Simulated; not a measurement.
# Pb2, r2SCAN: a self-consistent calculation at fixed positions

Program: an electronic-structure code (development build), plane waves with its own PAW datasets. The cell is a known structure type with other elements put in, then strained and with its atoms displaced. It was generated, and needn't be a real material.

## Input

Lengths are in Å, energies in eV and positions fractional. Keys for the starting density, mixing and convergence are left out.

```yaml
crystal:
  lattice:
    - [1.725755, 3.020072, 0.05951]
    - [-1.774496, 3.048213, 0.089427]
    - [-0.047172, 0.135581, 5.621416]
  atoms:
    - { symbol: Pb, position: [0.410448, 0.333984, 0.298987] }
    - { symbol: Pb, position: [0.599968, 0.654152, 0.752375] }
kpoints:
  mp_grid: { grid: [6, 6, 3], shift: [0.0, 0.0, 0.0] }
magnetization:
  spin_polarized: false
scf:
  occupations: { method: fermi_dirac }
  lower_state_search: "off"
hamiltonian:
  pseudopotentials: { kind: paw }
  xc: r2scan
basis:
  ecutwfc: 500
```

## Result

- Free energy: -23841.5473 eV per cell, -11920.7736 eV per atom (its zero depends on the PAW datasets)
- Energy extrapolated to zero smearing: -23841.5318 eV per cell
- Valence electrons: 28
- k-points at the start of the run: 56
- Spin: not polarised

Electrons near each atom are the smooth valence density's integral over a sphere (radii in Å: Pb 1.40). The spheres may overlap, only waves up to 11 Å⁻¹ are summed, and the values aren't ionic charges.

| Atom | Electrons |
|---|---|
| Pb 1 | 12.01 |
| Pb 2 | 12.01 |

Long-wave Fourier components of the smooth valence density, as its integral over the cell times exp(-iG·r), in electrons:

| h k l | d, Å | Re | Im |
|---|---|---|---|
| 0 0 1 | 5.616 | -3.26 | 0.53 |
| 0 1 0 | 3.051 | -8.15 | -0.30 |
| 1 1 0 | 3.031 | -0.46 | 0.00 |
| 1 0 0 | 3.011 | -12.4 | 0.41 |
| 0 0 2 | 2.808 | -12.6 | 4.20 |
| 0 1 1 | 2.726 | -10.1 | 1.26 |
| 1 1 1 | 2.723 | 13.1 | -2.08 |
| 1 0 1 | 2.665 | -5.56 | 1.09 |
| 1 0 -1 | 2.643 | 8.69 | 1.12 |
| 0 1 -1 | 2.639 | 11.6 | 2.33 |
| 1 1 -1 | 2.615 | -12.4 | -2.07 |
| 1 1 2 | 2.111 | -2.25 | 0.74 |
| 0 1 2 | 2.107 | 6.73 | -1.98 |
| 1 0 2 | 2.064 | 8.02 | -2.98 |

This state isn't known to be the ground state.
